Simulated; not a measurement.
# TlCrF4, r2SCAN: a self-consistent calculation at fixed positions

Program: an electronic-structure code (development build), plane waves with its own PAW datasets. The cell is a known structure type with other elements put in, at an estimated volume. It was generated, and needn't be a real material.

## Input

Lengths are in Å, energies in eV and positions fractional. Keys for the starting density, mixing and convergence are left out.

```yaml
crystal:
  lattice:
    - [3.60282006, 0.0, 0.0]
    - [0.0, 3.60282006, 0.0]
    - [0.0, 0.0, 6.33218443]
  atoms:
    - { symbol: Tl, position: [0.5, 0.5, 0.5] }
    - { symbol: Cr, position: [0.0, 0.0, 0.0] }
    - { symbol: F, position: [0.5, 0.0, 0.0] }
    - { symbol: F, position: [0.0, 0.5, 0.0] }
    - { symbol: F, position: [0.0, 0.0, 0.2737] }
    - { symbol: F, position: [0.0, 0.0, 0.7263] }
kpoints:
  mp_grid: { grid: [5, 5, 3], shift: [0.0, 0.0, 0.5] }
magnetization:
  spin_polarized: false
scf:
  occupations: { method: fermi_dirac, width: 0.0183 }
  lower_state_search: "off"
hamiltonian:
  pseudopotentials: { kind: paw }
  xc: r2scan
basis:
  ecutwfc: 500
```

## Result

- Free energy: -18081.6286 eV per cell, -3013.6048 eV per atom (its zero depends on the PAW datasets)
- Energy extrapolated to zero smearing: -18081.6227 eV per cell
- Valence electrons: 55
- k-points at the start of the run: 12
- Spin: not polarised

Electrons near each atom are the smooth valence density's integral over a sphere (radii in Å: Tl 1.40, Cr 1.40, F 0.96). The spheres may overlap, only waves up to 11 Å⁻¹ are summed, and the values aren't ionic charges.

| Atom | Electrons |
|---|---|
| Tl 1 | 11.10 |
| Cr 2 | 16.22 |
| F 3 | 6.87 |
| F 4 | 6.87 |
| F 5 | 6.81 |
| F 6 | 6.81 |

Long-wave Fourier components of the smooth valence density, as its integral over the cell times exp(-iG·r), in electrons:

| h k l | d, Å | Re | Im |
|---|---|---|---|
| 0 0 1 | 6.332 | 12.8 | 0.00 |
| 0 1 0 | 3.603 | 14.0 | 0.00 |
| 1 0 0 | 3.603 | 14.0 | 0.00 |
| 0 0 2 | 3.166 | 17.3 | 0.00 |
| 0 1 1 | 3.131 | 15.0 | 0.00 |
| 0 1 -1 | 3.131 | 15.0 | 0.00 |
| 1 0 1 | 3.131 | 15.0 | 0.00 |
| 1 0 -1 | 3.131 | 15.0 | 0.00 |
| 1 1 0 | 2.548 | 14.0 | 0.00 |
| 1 -1 0 | 2.548 | 14.0 | 0.00 |
| 0 1 2 | 2.378 | -6.47 | 0.00 |
| 0 1 -2 | 2.378 | -6.47 | 0.00 |
| 1 0 2 | 2.378 | -6.47 | 0.00 |
| 1 0 -2 | 2.378 | -6.47 | 0.00 |

This state isn't known to be the ground state.
